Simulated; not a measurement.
# Rh4Y2, HSE06: a self-consistent calculation at fixed positions

Program: an electronic-structure code (development build), plane waves with its own PAW datasets. The cell is strained, with displaced atoms. It was generated, and needn't be a real material.

## Input

Lengths are in Å, energies in eV and positions fractional. Keys for the starting density, mixing and convergence are left out.

```yaml
crystal:
  lattice:
    - [0.004333, 3.816185, 3.817975]
    - [3.831534, 0.003834, 3.818474]
    - [3.825502, 3.810652, 0.009866]
  atoms:
    - { symbol: Rh, position: [0.626825, 0.618761, 0.637072], spin: 1.0 }
    - { symbol: Rh, position: [0.134305, 0.635534, 0.606924], spin: 1.0 }
    - { symbol: Rh, position: [0.62902, 0.619186, 0.112148], spin: 1.0 }
    - { symbol: Rh, position: [0.638199, 0.131043, 0.620633], spin: 1.0 }
    - { symbol: "Y", position: [0.990871, 0.010521, 0.993403] }
    - { symbol: "Y", position: [0.259044, 0.253228, 0.231903] }
kpoints:
  mp_grid: { grid: [4, 4, 4], shift: [0, 0, 0] }
magnetization:
  spin_polarized: true
scf:
  occupations: { method: cold, width: 0.0468 }
hamiltonian:
  pseudopotentials: { kind: paw }
  xc: hse06
basis:
  ecutwfc: 420
```

## Result

- Free energy: -33325.5305 eV per cell, -5554.2551 eV per atom (its zero depends on the PAW datasets)
- Energy extrapolated to zero smearing: -33325.5311 eV per cell
- Valence electrons: 90
- k-points at the start of the run: 36
- Spin: collinear
- Total spin moment of the cell: about 0.2 μB

Electrons near each atom are the smooth valence density's integral over a sphere (radii in Å: Rh 1.40, Y 1.40). The spheres may overlap, only waves up to 11 Å⁻¹ are summed, and the values aren't ionic charges. The spin moments are the program's own, from other spheres that don't overlap.

| Atom | Electrons | Spin moment, μB |
|---|---|---|
| Rh 1 | 16.35 | 0.04 |
| Rh 2 | 16.32 | 0.04 |
| Rh 3 | 16.35 | 0.04 |
| Rh 4 | 16.34 | 0.05 |
| Y 5 | 8.83 | 0.00 |
| Y 6 | 8.83 | -0.01 |

Long-wave Fourier components of the smooth valence density, as its integral over the cell times exp(-iG·r), in electrons:

| h k l | d, Å | Re | Im |
|---|---|---|---|
| 1 1 1 | 4.415 | -11.8 | -11.9 |
| 0 1 0 | 4.409 | -12.5 | 10.9 |
| 1 0 0 | 4.408 | -11.7 | 12.9 |
| 0 0 1 | 4.399 | -10.8 | 12.3 |
| 0 1 1 | 3.826 | -1.19 | -0.85 |
| 1 1 0 | 3.813 | 3.63 | 0.27 |
| 1 0 1 | 3.812 | -3.24 | 0.30 |
| 1 2 1 | 2.705 | 8.99 | 1.79 |
| 1 -1 0 | 2.701 | 8.94 | -0.33 |
| 1 1 2 | 2.700 | 9.08 | 0.91 |
| 2 1 1 | 2.699 | 8.84 | 0.52 |
| 1 0 -1 | 2.697 | 9.05 | 1.57 |
| 0 1 -1 | 2.692 | 8.70 | -0.66 |
| 1 2 2 | 2.308 | 15.4 | -15.1 |

This state isn't known to be the ground state.
